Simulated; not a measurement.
# Er4P8Cu4, a composed functional: a self-consistent calculation at fixed positions

Program: an electronic-structure code (development build), plane waves with its own PAW datasets. The cell is strained, with displaced atoms. It was generated, and needn't be a real material.

## Input

Lengths are in Å, energies in eV and positions fractional. Keys for the starting density, mixing and convergence are left out.

```yaml
crystal:
  lattice:
    - [3.559348, -0.041359, 0.017343]
    - [-0.212929, 18.714868, 0.197189]
    - [0.01172, 0.038275, 3.706891]
  atoms:
    - { symbol: Er, position: [0.239525, 0.106471, 0.751792] }
    - { symbol: Er, position: [0.297643, 0.624384, 0.766509] }
    - { symbol: Er, position: [0.759102, 0.891358, 0.190916] }
    - { symbol: Er, position: [0.788585, 0.379615, 0.207334] }
    - { symbol: P, position: [0.228712, 0.998723, 0.193459] }
    - { symbol: P, position: [0.234081, 0.499514, 0.220042] }
    - { symbol: P, position: [0.749869, 0.995362, 0.760393] }
    - { symbol: P, position: [0.761935, 0.497381, 0.70231] }
    - { symbol: Cu, position: [0.235862, 0.246573, 0.224286] }
    - { symbol: Cu, position: [0.283625, 0.755278, 0.293203] }
    - { symbol: Cu, position: [0.731462, 0.755771, 0.726977] }
    - { symbol: Cu, position: [0.79756, 0.245435, 0.71777] }
    - { symbol: P, position: [0.205877, 0.332967, 0.745217] }
    - { symbol: P, position: [0.251239, 0.838974, 0.736425] }
    - { symbol: P, position: [0.822241, 0.662087, 0.197877] }
    - { symbol: P, position: [0.718765, 0.171283, 0.288557] }
kpoints:
  mp_grid: { grid: [5, 1, 5], shift: [0.5, 0.0, 0.0] }
magnetization:
  spin_polarized: false
scf:
  occupations: { method: gaussian, width: 0.0842 }
  lower_state_search: "off"
hamiltonian:
  pseudopotentials: { kind: paw }
  xc: { exchange: { rpbe: 0.68, rpw86: 0.32 }, correlation: pbe }
basis:
  ecutwfc: 420
```

## Result

- Free energy: -81116.8112 eV per cell, -5069.8007 eV per atom (its zero depends on the PAW datasets)
- Energy extrapolated to zero smearing: -81116.6800 eV per cell
- Valence electrons: 204
- k-points at the start of the run: 13
- Spin: not polarised

Electrons near each atom are the smooth valence density's integral over a sphere (radii in Å: Er 1.40, P 1.39, Cu 1.40). The spheres may overlap, only waves up to 11 Å⁻¹ are summed, and the values aren't ionic charges.

| Atom | Electrons |
|---|---|
| Er 1 | 20.28 |
| Er 2 | 20.31 |
| Er 3 | 20.41 |
| Er 4 | 20.33 |
| P 5 | 4.79 |
| P 6 | 4.54 |
| P 7 | 4.79 |
| P 8 | 4.51 |
| Cu 9 | 19.07 |
| Cu 10 | 18.91 |
| Cu 11 | 18.94 |
| Cu 12 | 19.18 |
| P 13 | 4.97 |
| P 14 | 4.88 |
| P 15 | 4.84 |
| P 16 | 5.02 |

Long-wave Fourier components of the smooth valence density, as its integral over the cell times exp(-iG·r), in electrons:

| h k l | d, Å | Re | Im |
|---|---|---|---|
| 0 1 0 | 18.708 | 4.84 | 0.47 |
| 0 2 0 | 9.354 | -53.7 | 1.47 |
| 0 3 0 | 6.236 | 2.74 | 0.10 |
| 0 4 0 | 4.677 | 3.92 | 0.62 |
| 0 5 0 | 3.742 | 2.72 | -3.29 |
| 0 0 1 | 3.706 | 5.83 | 2.20 |
| 0 1 1 | 3.650 | -2.50 | -1.35 |
| 0 1 -1 | 3.621 | 3.75 | -4.28 |
| 1 0 0 | 3.559 | 4.05 | -0.29 |
| 1 -1 0 | 3.511 | 0.00 | 15.8 |
| 1 1 0 | 3.481 | 1.65 | -16.8 |
| 0 2 1 | 3.471 | 62.1 | 6.95 |
| 0 2 -1 | 3.421 | -43.2 | 7.47 |
| 1 -2 0 | 3.352 | 52.7 | -6.88 |

This state isn't known to be the ground state.
